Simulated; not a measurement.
# K4H4O4, a composed functional: a self-consistent calculation at fixed positions

Program: an electronic-structure code (development build), plane waves with its own PAW datasets. The cell is a slab in vacuum. It was generated, and needn't be a real material.

## Input

Lengths are in Å, energies in eV and positions fractional. Keys for the starting density, mixing and convergence are left out.

```yaml
crystal:
  lattice:
    - [7.097439, 0.0, 0.0]
    - [2.758977, 7.309102, 0.0]
    - [0.0, 0.0, 12.273199]
  atoms:
    - { symbol: K, position: [0.44355, 0.999706, 0.172294] }
    - { symbol: K, position: [0.303838, 0.428143, 0.034244] }
    - { symbol: K, position: [0.96002, 0.880011, 0.16122] }
    - { symbol: K, position: [0.780665, 0.548674, 0.037181] }
    - { symbol: H, position: [0.716955, 0.230304, 0.020976] }
    - { symbol: H, position: [0.954704, 0.21787, 0.122208] }
    - { symbol: H, position: [0.365512, 0.746495, 0.05118] }
    - { symbol: H, position: [0.447508, 0.663752, 0.207167] }
    - { symbol: O, position: [0.666215, 0.17849, 0.09137] }
    - { symbol: O, position: [0.090555, 0.24847, 0.118196] }
    - { symbol: O, position: [0.74493, 0.698269, 0.239811] }
    - { symbol: O, position: [0.316629, 0.632979, 0.21196] }
kpoints:
  mp_grid: { grid: [3, 3, 1], shift: [0.0, 0.5, 0.0] }
magnetization:
  spin_polarized: false
scf:
  occupations: { method: fermi_dirac, width: 0.1077 }
  lower_state_search: "off"
hamiltonian:
  pseudopotentials: { kind: paw }
  xc: { exchange: pbe, correlation: pbe }
basis:
  ecutwfc: 420
```

## Result

- Free energy: -8481.5977 eV per cell, -706.7998 eV per atom (its zero depends on the PAW datasets)
- Energy extrapolated to zero smearing: -8481.3884 eV per cell
- Valence electrons: 64
- k-points at the start of the run: 5
- Spin: not polarised

Electrons near each atom are the smooth valence density's integral over a sphere (radii in Å: K 1.40, H 0.66, O 0.95). The spheres may overlap, only waves up to 11 Å⁻¹ are summed, and the values aren't ionic charges.

| Atom | Electrons |
|---|---|
| K 1 | 7.86 |
| K 2 | 7.85 |
| K 3 | 7.86 |
| K 4 | 7.83 |
| H 5 | 0.86 |
| H 6 | 0.84 |
| H 7 | 0.53 |
| H 8 | 0.89 |
| O 9 | 5.66 |
| O 10 | 5.65 |
| O 11 | 5.33 |
| O 12 | 5.59 |

Long-wave Fourier components of the smooth valence density, as its integral over the cell times exp(-iG·r), in electrons:

| h k l | d, Å | Re | Im |
|---|---|---|---|
| 0 0 1 | 12.273 | 39.0 | -40.1 |
| 0 1 0 | 7.309 | -4.36 | 3.01 |
| 1 0 0 | 6.640 | -2.26 | 1.92 |
| 0 1 1 | 6.280 | 1.71 | -9.46 |
| 0 1 -1 | 6.280 | -13.0 | -2.63 |
| 0 0 2 | 6.137 | -1.09 | -36.2 |
| 1 1 0 | 6.103 | -4.61 | 2.49 |
| 1 0 1 | 5.840 | 0.16 | 2.41 |
| 1 0 -1 | 5.840 | -0.97 | -0.28 |
| 1 1 1 | 5.465 | -1.03 | 5.49 |
| 1 1 -1 | 5.465 | -2.85 | -0.41 |
| 0 1 2 | 4.700 | -14.5 | -19.7 |
| 0 1 -2 | 4.700 | -6.79 | -9.89 |
| 1 0 2 | 4.507 | 0.59 | 0.37 |

This state isn't known to be the ground state.
